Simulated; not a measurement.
# YBaFe2O5, PBE: a self-consistent calculation at fixed positions

Program: an electronic-structure code (development build), plane waves with its own PAW datasets. The cell is strained, with displaced atoms. It was generated, and needn't be a real material.

## Input

Lengths are in Å, energies in eV and positions fractional. Keys for the starting density, mixing and convergence are left out.

```yaml
crystal:
  lattice:
    - [3.856819, 0.046109, 0.034308]
    - [0.045937, 3.92434, -0.020364]
    - [0.066038, -0.039344, 7.382896]
  atoms:
    - { symbol: "Y", position: [0.001313, 0.004614, 0.492712] }
    - { symbol: Ba, position: [0.001495, 0.006359, 0.993878] }
    - { symbol: Fe, position: [0.479142, 0.513555, 0.251725] }
    - { symbol: Fe, position: [0.503363, 0.508922, 0.717749] }
    - { symbol: O, position: [0.495999, 0.485262, 0.996636] }
    - { symbol: O, position: [0.504604, 0.986915, 0.31189] }
    - { symbol: O, position: [0.511325, 0.992717, 0.676977] }
    - { symbol: O, position: [0.020871, 0.492981, 0.316251] }
    - { symbol: O, position: [0.024562, 0.520475, 0.689629] }
kpoints:
  mp_grid: { grid: [5, 5, 3], shift: [0.0, 0.5, 0.0] }
magnetization:
  spin_polarized: false
scf:
  occupations: { method: fermi_dirac }
  lower_state_search: "off"
hamiltonian:
  pseudopotentials: { kind: paw }
  xc: pbe
basis:
  ecutwfc: 420
```

## Result

- Free energy: -21601.8670 eV per cell, -2400.2074 eV per atom (its zero depends on the PAW datasets)
- Energy extrapolated to zero smearing: -21601.6813 eV per cell
- Valence electrons: 83
- k-points at the start of the run: 38
- Spin: not polarised

Electrons near each atom are the smooth valence density's integral over a sphere (radii in Å: Y 1.40, Ba 1.40, Fe 1.40, O 0.95). The spheres may overlap, only waves up to 11 Å⁻¹ are summed, and the values aren't ionic charges.

| Atom | Electrons |
|---|---|
| Y 1 | 9.00 |
| Ba 2 | 7.41 |
| Fe 3 | 16.45 |
| Fe 4 | 16.27 |
| O 5 | 5.65 |
| O 6 | 5.69 |
| O 7 | 5.70 |
| O 8 | 5.71 |
| O 9 | 5.70 |

Long-wave Fourier components of the smooth valence density, as the integral over the cell of the density times exp(-iG·r), in electrons:

| h k l | d, Å | Re | Im |
|---|---|---|---|
| 0 0 1 | 7.382 | -7.90 | -0.37 |
| 0 1 0 | 3.923 | -18.8 | 2.02 |
| 1 0 0 | 3.856 | -18.9 | -2.57 |
| 0 0 2 | 3.691 | -21.5 | -3.71 |
| 0 1 -1 | 3.480 | -4.05 | -0.83 |
| 0 1 1 | 3.449 | -4.52 | -1.15 |
| 1 0 1 | 3.443 | -5.69 | 0.30 |
| 1 0 -1 | 3.393 | -1.87 | 0.04 |
| 1 1 0 | 2.783 | 16.8 | 1.30 |
| 1 -1 0 | 2.718 | 16.1 | 4.40 |
| 0 1 -2 | 2.703 | 23.3 | -6.53 |
| 1 0 2 | 2.691 | 23.5 | 6.64 |
| 0 1 2 | 2.674 | 24.4 | 1.08 |
| 1 0 -2 | 2.643 | 22.6 | -3.41 |

This state isn't known to be the ground state. Spin polarisation was switched off, and a magnetic state may lie much lower.
